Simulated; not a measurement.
# PdCl4Tl2TmS2Rb, PBE: a self-consistent calculation at fixed positions

Program: an electronic-structure code (development build), plane waves with its own PAW datasets. The cell is a stack of two films. It was generated, and needn't be a real material.

## Input

Lengths are in Å, energies in eV and positions fractional. Keys for the starting density, mixing and convergence are left out.

```yaml
crystal:
  lattice:
    - [7.451954, 0.02768, 0.039758]
    - [0.015186, 4.183743, -0.000467]
    - [0.056912, -0.00122, 10.836202]
  atoms:
    - { symbol: Pd, position: [0.061495, 0.431032, 0.400972] }
    - { symbol: Cl, position: [0.233356, 0.401678, 0.548536] }
    - { symbol: Cl, position: [0.272762, 0.45701, 0.286619] }
    - { symbol: Cl, position: [0.751992, 0.458035, 0.292471] }
    - { symbol: Cl, position: [0.788441, 0.385554, 0.558412] }
    - { symbol: Tl, position: [0.505298, 0.924943, 0.416563] }
    - { symbol: Tl, position: [0.009927, 0.901728, 0.089547] }
    - { symbol: Tm, position: [0.556206, 0.043428, 0.725019] }
    - { symbol: S, position: [0.674337, 0.5395, 0.867648] }
    - { symbol: S, position: [0.302541, 0.93387, 0.897749] }
    - { symbol: Rb, position: [0.050481, 0.542743, 0.73354] }
kpoints:
  mp_grid: { grid: [3, 4, 2], shift: [0.5, 0.0, 0.5] }
magnetization:
  spin_polarized: false
scf:
  occupations: { method: methfessel_paxton, width: 0.0113 }
  lower_state_search: "off"
hamiltonian:
  pseudopotentials: { kind: paw }
  xc: pbe
basis:
  ecutwfc: 420
```

## Result

- Free energy: -52167.6990 eV per cell, -4742.5181 eV per atom (its zero depends on the PAW datasets)
- Energy extrapolated to zero smearing: -52167.6990 eV per cell
- Valence electrons: 116
- k-points at the start of the run: 12
- Spin: not polarised

Electrons near each atom are the smooth valence density's integral over a sphere (radii in Å: Pd 1.40, Cl 1.28, Tl 1.40, Tm 1.40, S 1.32, Rb 1.40). The spheres may overlap, only waves up to 11 Å⁻¹ are summed, and the values aren't ionic charges.

| Atom | Electrons |
|---|---|
| Pd 1 | 17.81 |
| Cl 2 | 6.55 |
| Cl 3 | 6.54 |
| Cl 4 | 6.17 |
| Cl 5 | 6.24 |
| Tl 6 | 11.16 |
| Tl 7 | 11.09 |
| Tm 8 | 20.80 |
| S 9 | 5.16 |
| S 10 | 5.13 |
| Rb 11 | 7.64 |

Long-wave Fourier components of the smooth valence density, as its integral over the cell times exp(-iG·r), in electrons:

| h k l | d, Å | Re | Im |
|---|---|---|---|
| 0 0 1 | 10.836 | -25.9 | 6.45 |
| 1 0 0 | 7.452 | -0.16 | -1.95 |
| 1 0 1 | 6.170 | -5.11 | -20.0 |
| 1 0 -1 | 6.110 | 13.1 | 24.6 |
| 0 0 2 | 5.418 | -11.1 | 14.6 |
| 1 0 2 | 4.404 | 22.5 | -12.3 |
| 1 0 -2 | 4.360 | 10.0 | -3.81 |
| 0 1 0 | 4.184 | -2.81 | -6.06 |
| 0 1 -1 | 3.903 | 14.1 | -2.90 |
| 0 1 1 | 3.902 | 19.2 | 30.9 |
| 2 0 0 | 3.726 | 21.4 | -23.7 |
| 1 1 0 | 3.659 | -31.3 | 5.85 |
| 1 -1 0 | 3.637 | -33.2 | 5.75 |
| 0 0 3 | 3.612 | 9.36 | -30.2 |

This state isn't known to be the ground state.
